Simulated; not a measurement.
# Y2Ge2Ru2Se8, r2SCAN: a self-consistent calculation at fixed positions

Program: an electronic-structure code (development build), plane waves with its own PAW datasets. The cell is a known structure type with other elements put in, at an estimated volume. It was generated, and needn't be a real material.

## Input

Lengths are in Å, energies in eV and positions fractional. Keys for the starting density, mixing and convergence are left out.

```yaml
crystal:
  lattice:
    - [-10.460484, 0.0, 0.0]
    - [0.0, -5.185891, 3.203394]
    - [0.0, 5.185891, 3.203394]
  atoms:
    - { symbol: "Y", position: [0.0, 0.2532, 0.2532] }
    - { symbol: "Y", position: [0.5, 0.2532, 0.2532] }
    - { symbol: Ge, position: [0.75, 0.5194, 0.9558] }
    - { symbol: Ge, position: [0.25, 0.9558, 0.5194] }
    - { symbol: Ru, position: [0.75, 0.86097, 0.52687] }
    - { symbol: Ru, position: [0.25, 0.52687, 0.86097] }
    - { symbol: Se, position: [0.92374, 0.72152, 0.18248] }
    - { symbol: Se, position: [0.07626, 0.18248, 0.72152] }
    - { symbol: Se, position: [0.57626, 0.72152, 0.18248] }
    - { symbol: Se, position: [0.42374, 0.18248, 0.72152] }
    - { symbol: Se, position: [0.75, 0.1446, 0.9624] }
    - { symbol: Se, position: [0.25, 0.9624, 0.1446] }
    - { symbol: Se, position: [0.75, 0.4286, 0.5574] }
    - { symbol: Se, position: [0.25, 0.5574, 0.4286] }
kpoints:
  mp_grid: { grid: [2, 4, 4], shift: [0.5, 0.0, 0.0] }
magnetization:
  spin_polarized: false
scf:
  occupations: { method: fermi_dirac }
  lower_state_search: "off"
hamiltonian:
  pseudopotentials: { kind: paw }
  xc: r2scan
total_charge: 1
basis:
  ecutwfc: 500
```

## Result

- Free energy: -71948.4097 eV per cell, -5139.1721 eV per atom (its zero depends on the PAW datasets)
- Energy extrapolated to zero smearing: -71948.3207 eV per cell
- Valence electrons: 209
- k-points at the start of the run: 7
- Spin: not polarised

Electrons near each atom are the smooth valence density's integral over a sphere (radii in Å: Y 1.40, Ge 1.40, Ru 1.40, Se 1.40). The spheres may overlap, only waves up to 11 Å⁻¹ are summed, and the values aren't ionic charges.

| Atom | Electrons |
|---|---|
| Y 1 | 8.57 |
| Y 2 | 8.57 |
| Ge 3 | 13.45 |
| Ge 4 | 13.45 |
| Ru 5 | 14.87 |
| Ru 6 | 14.87 |
| Se 7 | 15.10 |
| Se 8 | 15.10 |
| Se 9 | 15.10 |
| Se 10 | 15.10 |
| Se 11 | 15.25 |
| Se 12 | 15.25 |
| Se 13 | 15.13 |
| Se 14 | 15.13 |

Long-wave Fourier components of the smooth valence density, as its integral over the cell times exp(-iG·r), in electrons:

| h k l | d, Å | Re | Im |
|---|---|---|---|
| 0 0 1 | 5.451 | -2.31 | -5.75 |
| 0 1 0 | 5.451 | -2.31 | -5.75 |
| 2 0 0 | 5.230 | -58.4 | 0.00 |
| 0 1 -1 | 5.186 | -42.8 | 0.00 |
| 1 0 1 | 4.834 | 5.18 | 13.5 |
| 1 0 -1 | 4.834 | -5.18 | 13.5 |
| 1 1 0 | 4.834 | -5.18 | -13.5 |
| 1 -1 0 | 4.834 | 5.18 | -13.5 |
| 1 1 -1 | 4.646 | 12.1 | 0.00 |
| 1 -1 1 | 4.646 | -12.1 | 0.00 |
| 2 0 1 | 3.774 | 10.5 | -18.8 |
| 2 0 -1 | 3.774 | 10.5 | 18.8 |
| 2 1 0 | 3.774 | 10.5 | -18.8 |
| 2 -1 0 | 3.774 | 10.5 | 18.8 |

This state isn't known to be the ground state.
